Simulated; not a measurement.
# Se4Y4F4, PBE: a self-consistent calculation at fixed positions

Program: an electronic-structure code (development build), plane waves with its own PAW datasets. The cell is strained, with displaced atoms. It was generated, and needn't be a real material.

## Input

Lengths are in Å, energies in eV and positions fractional. Keys for the starting density, mixing and convergence are left out.

```yaml
crystal:
  lattice:
    - [9.871028, -0.007563, -0.021053]
    - [-0.004817, 6.28454, -0.019778]
    - [-0.008666, -0.01278, 4.073698]
  atoms:
    - { symbol: Se, position: [0.453338, 0.257667, 0.215703] }
    - { symbol: Se, position: [0.594253, 0.757624, 0.745963] }
    - { symbol: Se, position: [0.918496, 0.238299, 0.229117] }
    - { symbol: Se, position: [0.081144, 0.751626, 0.771054] }
    - { symbol: "Y", position: [0.158434, 0.050807, 0.206683] }
    - { symbol: "Y", position: [0.83542, 0.963749, 0.697332] }
    - { symbol: "Y", position: [0.661262, 0.472965, 0.255428] }
    - { symbol: "Y", position: [0.358977, 0.551288, 0.737742] }
    - { symbol: F, position: [0.459374, 0.08809, 0.715688] }
    - { symbol: F, position: [0.499723, 0.91034, 0.240085] }
    - { symbol: F, position: [0.941525, 0.396544, 0.721272] }
    - { symbol: F, position: [0.03437, 0.616122, 0.275035] }
kpoints:
  mp_grid: { grid: [2, 3, 5], shift: [0.5, 0.5, 0.0] }
magnetization:
  spin_polarized: false
scf:
  occupations: { method: gaussian, width: 0.0117 }
  lower_state_search: "off"
hamiltonian:
  pseudopotentials: { kind: paw }
  xc: pbe
basis:
  ecutwfc: 420
```

## Result

- Free energy: -40507.4895 eV per cell, -3375.6241 eV per atom (its zero depends on the PAW datasets)
- Energy extrapolated to zero smearing: -40507.4895 eV per cell
- Valence electrons: 136
- k-points at the start of the run: 15
- Spin: not polarised

Electrons near each atom are the smooth valence density's integral over a sphere (radii in Å: Se 1.40, Y 1.40, F 0.96). The spheres may overlap, only waves up to 11 Å⁻¹ are summed, and the values aren't ionic charges.

| Atom | Electrons |
|---|---|
| Se 1 | 15.16 |
| Se 2 | 15.19 |
| Se 3 | 15.19 |
| Se 4 | 15.08 |
| Y 5 | 8.88 |
| Y 6 | 8.89 |
| Y 7 | 9.02 |
| Y 8 | 8.83 |
| F 9 | 6.67 |
| F 10 | 6.66 |
| F 11 | 6.66 |
| F 12 | 6.66 |

Long-wave Fourier components of the smooth valence density, as its integral over the cell times exp(-iG·r), in electrons:

| h k l | d, Å | Re | Im |
|---|---|---|---|
| 1 0 0 | 9.871 | -2.12 | 4.41 |
| 0 1 0 | 6.284 | 2.12 | 1.12 |
| 1 -1 0 | 5.305 | -4.41 | -2.65 |
| 1 1 0 | 5.298 | 1.10 | -1.00 |
| 2 0 0 | 4.936 | 42.1 | 0.04 |
| 0 0 1 | 4.074 | 1.64 | -0.04 |
| 2 -1 0 | 3.885 | -39.1 | 4.90 |
| 2 1 0 | 3.879 | 40.2 | -3.50 |
| 1 0 -1 | 3.771 | 0.12 | -4.33 |
| 1 0 1 | 3.760 | -0.47 | -3.41 |
| 0 1 -1 | 3.428 | 40.5 | -3.38 |
| 0 1 1 | 3.409 | -38.3 | -2.55 |
| 3 0 0 | 3.290 | -7.55 | -2.72 |
| 1 1 -1 | 3.241 | 14.6 | 2.86 |

This state isn't known to be the ground state.
